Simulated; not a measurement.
# RuLu, a composed functional: a self-consistent calculation at fixed positions

Program: an electronic-structure code (development build), plane waves with its own PAW datasets. The cell is a known structure type with other elements put in, at an estimated volume. It was generated, and needn't be a real material.

## Input

Lengths are in Å, energies in eV and positions fractional. Keys for the starting density, mixing and convergence are left out.

```yaml
crystal:
  lattice:
    - [3.275346, 0.0, 0.0]
    - [0.0, 3.275346, 0.0]
    - [0.0, 0.0, 3.275346]
  atoms:
    - { symbol: Ru, position: [0.0, 0.0, 0.0] }
    - { symbol: Lu, position: [0.5, 0.5, 0.5] }
kpoints:
  mp_grid: { grid: [6, 6, 6], shift: [0.0, 0.0, 0.0] }
magnetization:
  spin_polarized: false
scf:
  occupations: { method: fermi_dirac }
  lower_state_search: "off"
hamiltonian:
  pseudopotentials: { kind: paw }
  xc: { exchange: { rpw86: 0.53, slater: 0.47 }, correlation: pbesol }
basis:
  ecutwfc: 420
```

## Result

- Free energy: -20463.0481 eV per cell, -10231.5240 eV per atom (its zero depends on the PAW datasets)
- Energy extrapolated to zero smearing: -20463.0211 eV per cell
- Valence electrons: 41
- k-points at the start of the run: 20
- Spin: not polarised

Electrons near each atom are the smooth valence density's integral over a sphere (radii in Å: Ru 1.40, Lu 1.40). The spheres may overlap, only waves up to 11 Å⁻¹ are summed, and the values aren't ionic charges.

| Atom | Electrons |
|---|---|
| Ru 1 | 15.24 |
| Lu 2 | 23.23 |

Long-wave Fourier components of the smooth valence density, as its integral over the cell times exp(-iG·r), in electrons:

| h k l | d, Å | Re | Im |
|---|---|---|---|
| 0 0 1 | 3.275 | -7.64 | 0.00 |
| 0 1 0 | 3.275 | -7.64 | 0.00 |
| 1 0 0 | 3.275 | -7.64 | 0.00 |
| 0 1 1 | 2.316 | 21.5 | 0.00 |
| 0 1 -1 | 2.316 | 21.5 | 0.00 |
| 1 0 1 | 2.316 | 21.5 | 0.00 |
| 1 0 -1 | 2.316 | 21.5 | 0.00 |
| 1 1 0 | 2.316 | 21.5 | 0.00 |
| 1 -1 0 | 2.316 | 21.5 | 0.00 |
| 1 1 1 | 1.891 | -6.60 | 0.00 |
| 1 1 -1 | 1.891 | -6.60 | 0.00 |
| 1 -1 1 | 1.891 | -6.60 | 0.00 |
| 1 -1 -1 | 1.891 | -6.60 | 0.00 |
| 0 0 2 | 1.638 | 13.6 | 0.00 |

This state isn't known to be the ground state.
